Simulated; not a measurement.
# O7Be4Te, r2SCAN: a self-consistent calculation at fixed positions

Program: an electronic-structure code (development build), plane waves with its own PAW datasets. The cell matches entry 2106455 of the Crystallography Open Database, at 0.991 times its volume per atom.

## Input

Lengths are in Å, energies in eV and positions fractional. Keys for the starting density, mixing and convergence are left out.

```yaml
crystal:
  lattice:
    - [0.0, 3.776715, 3.776715]
    - [3.776715, 0.0, 3.776715]
    - [3.776715, 3.776715, 0.0]
  atoms:
    - { symbol: O, position: [0.75, 0.75, 0.75] }
    - { symbol: O, position: [0.7468, 0.2532, 0.2532] }
    - { symbol: O, position: [0.7468, 0.2532, 0.7468] }
    - { symbol: O, position: [0.2532, 0.7468, 0.7468] }
    - { symbol: O, position: [0.2532, 0.7468, 0.2532] }
    - { symbol: O, position: [0.7468, 0.7468, 0.2532] }
    - { symbol: O, position: [0.2532, 0.2532, 0.7468] }
    - { symbol: Be, position: [0.627, 0.627, 0.627] }
    - { symbol: Be, position: [0.119, 0.627, 0.627] }
    - { symbol: Be, position: [0.627, 0.627, 0.119] }
    - { symbol: Be, position: [0.627, 0.119, 0.627] }
    - { symbol: Te, position: [0.0, 0.0, 0.0] }
kpoints:
  mp_grid: { grid: [4, 4, 4], shift: [0.0, 0.0, 0.0] }
magnetization:
  spin_polarized: false
scf:
  occupations: { method: fermi_dirac, width: 0.0684 }
  lower_state_search: "off"
hamiltonian:
  pseudopotentials: { kind: paw }
  xc: r2scan
basis:
  ecutwfc: 500
```

## Result

- Free energy: -11358.3404 eV per cell, -946.5284 eV per atom (its zero depends on the PAW datasets)
- Energy extrapolated to zero smearing: -11358.3404 eV per cell
- Valence electrons: 66
- k-points at the start of the run: 8
- Spin: not polarised

Electrons near each atom are the smooth valence density's integral over a sphere (radii in Å: O 0.95, Be 1.31, Te 1.40). The spheres may overlap, only waves up to 11 Å⁻¹ are summed, and the values aren't ionic charges.

| Atom | Electrons |
|---|---|
| O 1 | 6.02 |
| O 2 | 5.93 |
| O 3 | 5.93 |
| O 4 | 5.93 |
| O 5 | 5.93 |
| O 6 | 5.93 |
| O 7 | 5.93 |
| Be 8 | 4.63 |
| Be 9 | 4.63 |
| Be 10 | 4.63 |
| Be 11 | 4.63 |
| Te 12 | 15.37 |

Long-wave Fourier components of the smooth valence density, as the integral over the cell of the density times exp(-iG·r), in electrons:

| h k l | d, Å | Re | Im |
|---|---|---|---|
| 0 1 0 | 4.361 | 9.65 | 6.70 |
| 1 0 0 | 4.361 | 9.65 | 6.70 |
| 0 0 1 | 4.361 | 9.65 | 6.70 |
| 1 1 1 | 4.361 | 9.65 | -6.70 |
| 0 1 1 | 3.777 | 15.5 | 0.00 |
| 1 0 1 | 3.777 | 15.5 | 0.00 |
| 1 1 0 | 3.777 | 15.5 | 0.00 |
| 0 1 -1 | 2.671 | 3.99 | 0.00 |
| 1 0 -1 | 2.671 | 3.99 | 0.00 |
| 1 2 1 | 2.671 | 3.99 | 0.00 |
| 1 -1 0 | 2.671 | 3.99 | 0.00 |
| 2 1 1 | 2.671 | 3.99 | 0.00 |
| 1 1 2 | 2.671 | 3.99 | 0.00 |
| 0 2 1 | 2.277 | 7.58 | -3.44 |

This state isn't known to be the ground state.
